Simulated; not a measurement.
# Ge2Sr2P4O16, PBE: a self-consistent calculation at fixed positions

Program: an electronic-structure code (development build), plane waves with its own PAW datasets. The cell is disordered. It was generated, and needn't be a real material.

## Input

Lengths are in Å, energies in eV and positions fractional. Keys for the starting density, mixing and convergence are left out.

```yaml
crystal:
  lattice:
    - [7.326662, 0.469924, 0.942888]
    - [0.490814, 6.171058, -1.104495]
    - [0.534964, -0.039767, 7.240601]
  atoms:
    - { symbol: Ge, position: [0.825963, 0.909125, 0.681912] }
    - { symbol: Ge, position: [0.679906, 0.619283, 0.176753] }
    - { symbol: Sr, position: [0.150695, 0.218366, 0.370178] }
    - { symbol: Sr, position: [0.438124, 0.875506, 0.916958] }
    - { symbol: P, position: [0.16457, 0.894366, 0.649429] }
    - { symbol: P, position: [0.478443, 0.885354, 0.465692] }
    - { symbol: P, position: [0.043474, 0.701372, 0.912561] }
    - { symbol: P, position: [0.092612, 0.298422, 0.79058] }
    - { symbol: O, position: [0.555005, 0.429195, 0.939064] }
    - { symbol: O, position: [0.801164, 0.272191, 0.832567] }
    - { symbol: O, position: [0.038444, 0.807429, 0.394241] }
    - { symbol: O, position: [0.873006, 0.529875, 0.615019] }
    - { symbol: O, position: [0.886665, 0.587587, 0.36716] }
    - { symbol: O, position: [0.296276, 0.767553, 0.275738] }
    - { symbol: O, position: [0.95334, 0.376821, 0.106024] }
    - { symbol: O, position: [0.444007, 0.479069, 0.347821] }
    - { symbol: O, position: [0.775893, 0.604407, 0.86764] }
    - { symbol: O, position: [0.027727, 0.05663, 0.022731] }
    - { symbol: O, position: [0.215942, 0.277018, 0.010044] }
    - { symbol: O, position: [0.623703, 0.106389, 0.298789] }
    - { symbol: O, position: [0.590828, 0.145829, 0.626115] }
    - { symbol: O, position: [0.316481, 0.474514, 0.865939] }
    - { symbol: O, position: [0.328693, 0.486447, 0.13326] }
    - { symbol: O, position: [0.292156, 0.547974, 0.605058] }
kpoints:
  mp_grid: { grid: [3, 3, 3], shift: [0.5, 0.0, 0.5] }
magnetization:
  spin_polarized: false
scf:
  occupations: { method: fermi_dirac, width: 0.1218 }
  lower_state_search: "off"
hamiltonian:
  pseudopotentials: { kind: paw }
  xc: pbe
basis:
  ecutwfc: 420
```

## Result

- Free energy: -27729.7166 eV per cell, -1155.4049 eV per atom (its zero depends on the PAW datasets)
- Energy extrapolated to zero smearing: -27729.3287 eV per cell
- Valence electrons: 164
- k-points at the start of the run: 14
- Spin: not polarised

Electrons near each atom are the smooth valence density's integral over a sphere (radii in Å: Ge 1.40, Sr 1.40, P 1.39, O 0.95). The spheres may overlap, only waves up to 11 Å⁻¹ are summed, and the values aren't ionic charges.

| Atom | Electrons |
|---|---|
| Ge 1 | 12.64 |
| Ge 2 | 12.61 |
| Sr 3 | 7.98 |
| Sr 4 | 7.99 |
| P 5 | 4.49 |
| P 6 | 4.27 |
| P 7 | 4.18 |
| P 8 | 4.40 |
| O 9 | 5.29 |
| O 10 | 5.36 |
| O 11 | 5.36 |
| O 12 | 5.36 |
| O 13 | 5.32 |
| O 14 | 5.40 |
| O 15 | 5.35 |
| O 16 | 5.30 |
| O 17 | 5.44 |
| O 18 | 5.36 |
| O 19 | 5.46 |
| O 20 | 5.25 |
| O 21 | 5.31 |
| O 22 | 5.37 |
| O 23 | 5.30 |
| O 24 | 5.35 |

Long-wave Fourier components of the smooth valence density, as its integral over the cell times exp(-iG·r), in electrons:

| h k l | d, Å | Re | Im |
|---|---|---|---|
| 1 0 0 | 7.162 | 4.04 | 4.30 |
| 0 0 1 | 6.965 | 8.09 | 1.16 |
| 0 1 0 | 6.114 | -19.5 | 8.20 |
| 1 0 1 | 5.672 | -13.8 | 5.93 |
| 0 1 -1 | 5.144 | -16.9 | -21.3 |
| 1 1 0 | 5.061 | -2.56 | -0.63 |
| 1 0 -1 | 4.512 | 5.04 | -9.09 |
| 1 -1 0 | 4.326 | 14.2 | 3.75 |
| 1 -1 1 | 4.246 | 6.33 | 0.34 |
| 0 1 1 | 4.191 | -10.2 | 2.13 |
| 1 1 -1 | 4.113 | 18.5 | -20.6 |
| 1 1 1 | 4.076 | -13.2 | -18.6 |
| 2 0 0 | 3.581 | -10.5 | 8.33 |
| 2 0 1 | 3.524 | -17.1 | -10.2 |

This state isn't known to be the ground state.
